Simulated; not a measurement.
# K, PBE: a self-consistent calculation at fixed positions

Program: an electronic-structure code (development build), plane waves with its own PAW datasets. The system is an isolated atom, molecule or cluster in a periodic box.

## Input

Lengths are in Å, energies in eV and positions fractional. Keys for the starting density, mixing and convergence are left out.

```yaml
crystal:
  lattice:
    - [9.315437, 0.0, 0.0]
    - [0.0, 7.460614, 0.0]
    - [0.0, 0.0, 6.076375]
  atoms:
    - { symbol: K, position: [0.560035, 0.011537, 0.025788] }
kpoints:
  mp_grid: { grid: [1, 1, 1], shift: [0.0, 0.0, 0.0] }
magnetization:
  spin_polarized: false
scf:
  occupations: { method: fermi_dirac }
  lower_state_search: "off"
hamiltonian:
  pseudopotentials: { kind: paw }
  xc: pbe
basis:
  ecutwfc: 420
```

## Result

- Free energy: -1537.4925 eV per cell, -1537.4925 eV per atom (its zero depends on the PAW datasets)
- Energy extrapolated to zero smearing: -1537.4231 eV per cell
- Valence electrons: 9
- k-points at the start of the run: 1
- Spin: not polarised

Electrons near each atom are the smooth valence density's integral over a sphere (radii in Å: K 1.40). The spheres may overlap, only waves up to 11 Å⁻¹ are summed, and the values aren't ionic charges.

| Atom | Electrons |
|---|---|
| K 1 | 7.77 |

Long-wave Fourier components of the smooth valence density, as its integral over the cell times exp(-iG·r), in electrons:

| h k l | d, Å | Re | Im |
|---|---|---|---|
| 1 0 0 | 9.315 | -7.58 | 3.00 |
| 0 1 0 | 7.461 | 7.68 | -0.56 |
| 0 0 1 | 6.076 | 7.11 | -1.16 |
| 1 1 0 | 5.823 | -6.51 | 3.14 |
| 1 -1 0 | 5.823 | -6.90 | 2.17 |
| 1 0 1 | 5.089 | -5.86 | 3.51 |
| 1 0 -1 | 5.089 | -6.68 | 1.46 |
| 0 1 1 | 4.711 | 6.45 | -1.54 |
| 0 1 -1 | 4.711 | 6.60 | 0.59 |
| 2 0 0 | 4.658 | 4.89 | -4.60 |
| 1 1 1 | 4.204 | -5.17 | 3.63 |
| 1 1 -1 | 4.204 | -6.05 | 1.79 |
| 1 -1 1 | 4.204 | -5.64 | 2.84 |
| 1 -1 -1 | 4.204 | -6.25 | 0.90 |

This state isn't known to be the ground state.
